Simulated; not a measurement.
# Rh4Si4, PBE: a self-consistent calculation at fixed positions

Program: an electronic-structure code (development build), plane waves with its own PAW datasets. The cell is a slab in vacuum. It was generated, and needn't be a real material.

## Input

Lengths are in Å, energies in eV and positions fractional. Keys for the starting density, mixing and convergence are left out.

```yaml
crystal:
  lattice:
    - [4.569536, 0.0, 0.0]
    - [-2.075998, 6.941473, 0.0]
    - [0.0, 0.0, 11.730601]
  atoms:
    - { symbol: Rh, position: [0.36733, 0.269233, 0.232203] }
    - { symbol: Rh, position: [0.423828, 0.877786, 0.174548] }
    - { symbol: Rh, position: [0.980757, 0.508075, 0.261589] }
    - { symbol: Rh, position: [0.715216, 0.4462, 0.02748] }
    - { symbol: Si, position: [0.267895, 0.539974, 0.092208] }
    - { symbol: Si, position: [0.321581, 0.154422, 0.032765] }
    - { symbol: Si, position: [0.876866, 0.770077, 0.110772] }
    - { symbol: Si, position: [0.830413, 0.167619, 0.174337] }
kpoints:
  mp_grid: { grid: [4, 3, 1], shift: [0.5, 0.0, 0.0] }
magnetization:
  spin_polarized: false
scf:
  occupations: { method: fermi_dirac }
  lower_state_search: "off"
hamiltonian:
  pseudopotentials: { kind: paw }
  xc: pbe
basis:
  ecutwfc: 420
```

## Result

- Free energy: -28151.8166 eV per cell, -3518.9771 eV per atom (its zero depends on the PAW datasets)
- Energy extrapolated to zero smearing: -28151.6767 eV per cell
- Valence electrons: 84
- k-points at the start of the run: 6
- Spin: not polarised

Electrons near each atom are the smooth valence density's integral over a sphere (radii in Å: Rh 1.40, Si 1.40). The spheres may overlap, only waves up to 11 Å⁻¹ are summed, and the values aren't ionic charges.

| Atom | Electrons |
|---|---|
| Rh 1 | 16.22 |
| Rh 2 | 16.28 |
| Rh 3 | 16.11 |
| Rh 4 | 16.33 |
| Si 5 | 3.47 |
| Si 6 | 3.18 |
| Si 7 | 3.22 |
| Si 8 | 3.42 |

Long-wave Fourier components of the smooth valence density, as its integral over the cell times exp(-iG·r), in electrons:

| h k l | d, Å | Re | Im |
|---|---|---|---|
| 0 0 1 | 11.731 | 35.5 | -58.5 |
| 0 1 0 | 6.941 | -20.0 | -10.3 |
| 0 1 1 | 5.974 | -14.1 | 6.69 |
| 0 1 -1 | 5.974 | -1.90 | -11.8 |
| 0 0 2 | 5.865 | -21.5 | -27.2 |
| 0 1 2 | 4.480 | 0.37 | -1.91 |
| 0 1 -2 | 4.480 | -6.38 | 7.56 |
| 1 0 0 | 4.378 | -9.27 | -2.16 |
| 1 -1 0 | 4.301 | -15.4 | -18.6 |
| 1 0 1 | 4.102 | -19.8 | 12.3 |
| 1 0 -1 | 4.102 | 0.65 | 1.87 |
| 1 -1 1 | 4.038 | -10.9 | 1.56 |
| 1 -1 -1 | 4.038 | 3.43 | -25.4 |
| 0 0 3 | 3.910 | -4.80 | 16.0 |

This state isn't known to be the ground state.
